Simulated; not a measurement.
# Rb3Br6Tb, PBE: a self-consistent calculation at fixed positions

Program: an electronic-structure code (development build), plane waves with its own PAW datasets. The cell is a known structure type with other elements put in, then strained and with its atoms displaced. It was generated, and needn't be a real material.

## Input

Lengths are in Å, energies in eV and positions fractional. Keys for the starting density, mixing and convergence are left out.

```yaml
crystal:
  lattice:
    - [0.071541, 5.384669, 5.465064]
    - [5.589103, -0.090727, 5.627331]
    - [5.488798, 5.446632, 0.009578]
  atoms:
    - { symbol: Rb, position: [0.253981, 0.252055, 0.253907] }
    - { symbol: Rb, position: [0.755509, 0.759882, 0.735906] }
    - { symbol: Rb, position: [0.49394, 0.524325, 0.485156] }
    - { symbol: Br, position: [0.222339, 0.771817, 0.782905] }
    - { symbol: Br, position: [0.762635, 0.244266, 0.758612] }
    - { symbol: Br, position: [0.772417, 0.234988, 0.216773] }
    - { symbol: Br, position: [0.230009, 0.75659, 0.237919] }
    - { symbol: Br, position: [0.779897, 0.758451, 0.227065] }
    - { symbol: Br, position: [0.222274, 0.232872, 0.765101] }
    - { symbol: Tb, position: [0.009956, 0.999753, 0.987665] }
kpoints:
  mp_grid: { grid: [3, 3, 3], shift: [0.0, 0.0, 0.0] }
magnetization:
  spin_polarized: false
scf:
  occupations: { method: fermi_dirac }
  lower_state_search: "off"
hamiltonian:
  pseudopotentials: { kind: paw }
  xc: pbe
basis:
  ecutwfc: 420
```

## Result

- Free energy: -36454.0334 eV per cell, -3645.4033 eV per atom (its zero depends on the PAW datasets)
- Energy extrapolated to zero smearing: -36453.6143 eV per cell
- Valence electrons: 88
- k-points at the start of the run: 14
- Spin: not polarised

Electrons near each atom are the smooth valence density's integral over a sphere (radii in Å: Rb 1.40, Br 1.40, Tb 1.40). The spheres may overlap, only waves up to 11 Å⁻¹ are summed, and the values aren't ionic charges.

| Atom | Electrons |
|---|---|
| Rb 1 | 7.42 |
| Rb 2 | 7.42 |
| Rb 3 | 7.61 |
| Br 4 | 6.30 |
| Br 5 | 6.20 |
| Br 6 | 6.20 |
| Br 7 | 6.23 |
| Br 8 | 6.21 |
| Br 9 | 6.24 |
| Tb 10 | 17.37 |

Long-wave Fourier components of the smooth valence density, as its integral over the cell times exp(-iG·r), in electrons:

| h k l | d, Å | Re | Im |
|---|---|---|---|
| 0 1 0 | 6.488 | 12.5 | 1.09 |
| 1 1 1 | 6.347 | 14.7 | 0.53 |
| 0 0 1 | 6.333 | 13.0 | 0.58 |
| 1 0 0 | 6.239 | 14.3 | -1.20 |
| 1 1 0 | 5.538 | 20.6 | -0.89 |
| 0 1 1 | 5.501 | 20.7 | 1.80 |
| 1 0 1 | 5.459 | 20.2 | 1.12 |
| 1 2 1 | 3.965 | 22.3 | -1.68 |
| 0 1 -1 | 3.943 | 21.7 | -3.27 |
| 1 -1 0 | 3.884 | 21.8 | -0.57 |
| 1 1 2 | 3.866 | 22.2 | 1.90 |
| 1 0 -1 | 3.844 | 22.2 | -2.65 |
| 2 1 1 | 3.835 | 22.1 | -1.89 |
| 1 2 0 | 3.389 | 5.44 | 0.45 |

This state isn't known to be the ground state.
